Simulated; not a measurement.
# N8W8, r2SCAN: a self-consistent calculation at fixed positions

Program: an electronic-structure code (development build), plane waves with its own PAW datasets. The cell is strained, with displaced atoms. It was generated, and needn't be a real material.

## Input

Lengths are in Å, energies in eV and positions fractional. Keys for the starting density, mixing and convergence are left out.

```yaml
crystal:
  lattice:
    - [-0.002596, 4.034583, 4.037588]
    - [6.08844, -0.004085, 2.018985]
    - [4.060001, 0.00091, -4.041094]
  atoms:
    - { symbol: "N", position: [0.504732, 0.249769, 0.128634] }
    - { symbol: "N", position: [0.011256, 0.239807, 0.136483] }
    - { symbol: "N", position: [0.488625, 0.252968, 0.619054] }
    - { symbol: "N", position: [0.495053, 0.75488, 0.356746] }
    - { symbol: "N", position: [0.991039, 0.2611, 0.613105] }
    - { symbol: "N", position: [0.988748, 0.756345, 0.359402] }
    - { symbol: "N", position: [0.516263, 0.747517, 0.882883] }
    - { symbol: "N", position: [0.004716, 0.759077, 0.870817] }
    - { symbol: W, position: [0.990922, 0.002477, 0.996625] }
    - { symbol: W, position: [0.494364, 0.998189, 0.01834] }
    - { symbol: W, position: [0.00099, 0.997454, 0.507487] }
    - { symbol: W, position: [0.00018, 0.491971, 0.251089] }
    - { symbol: W, position: [0.496861, 0.001537, 0.499392] }
    - { symbol: W, position: [0.507687, 0.490447, 0.266416] }
    - { symbol: W, position: [0.999583, 0.497027, 0.756651] }
    - { symbol: W, position: [0.506168, 0.501374, 0.763959] }
kpoints:
  mp_grid: { grid: [5, 4, 5], shift: [0.0, 0.0, 0.5] }
magnetization:
  spin_polarized: false
scf:
  occupations: { method: fermi_dirac }
  lower_state_search: "off"
hamiltonian:
  pseudopotentials: { kind: paw }
  xc: r2scan
basis:
  ecutwfc: 500
```

## Result

- Free energy: -86242.0980 eV per cell, -5390.1311 eV per atom (its zero depends on the PAW datasets)
- Energy extrapolated to zero smearing: -86241.9828 eV per cell
- Valence electrons: 152
- k-points at the start of the run: 51
- Spin: not polarised

Electrons near each atom are the smooth valence density's integral over a sphere (radii in Å: N 1.02, W 1.40). The spheres may overlap, only waves up to 11 Å⁻¹ are summed, and the values aren't ionic charges.

| Atom | Electrons |
|---|---|
| N 1 | 5.67 |
| N 2 | 5.68 |
| N 3 | 5.61 |
| N 4 | 5.69 |
| N 5 | 5.67 |
| N 6 | 5.57 |
| N 7 | 5.63 |
| N 8 | 5.63 |
| W 9 | 13.93 |
| W 10 | 14.06 |
| W 11 | 13.93 |
| W 12 | 14.02 |
| W 13 | 13.96 |
| W 14 | 14.00 |
| W 15 | 13.83 |
| W 16 | 13.77 |

Long-wave Fourier components of the smooth valence density, as the integral over the cell of the density times exp(-iG·r), in electrons:

| h k l | d, Å | Re | Im |
|---|---|---|---|
| 0 1 1 | 4.891 | -0.92 | 0.17 |
| 1 0 -1 | 4.874 | 0.25 | -1.49 |
| 0 1 0 | 4.674 | 0.40 | -1.25 |
| 1 1 0 | 4.667 | -0.31 | -1.20 |
| 1 0 0 | 4.037 | 0.02 | 1.05 |
| 1 -1 -1 | 3.716 | 0.16 | -0.66 |
| 0 0 1 | 3.709 | 0.24 | -1.62 |
| 0 2 1 | 3.124 | 1.03 | -0.41 |
| 1 1 -1 | 3.111 | 0.18 | -1.47 |
| 1 -1 -2 | 2.864 | 0.28 | -2.89 |
| 1 2 0 | 2.863 | 0.03 | 1.13 |
| 1 2 1 | 2.739 | -0.39 | 0.73 |
| 1 1 1 | 2.733 | -0.29 | 1.08 |
| 2 1 -1 | 2.730 | 0.45 | 0.62 |

This state isn't known to be the ground state.
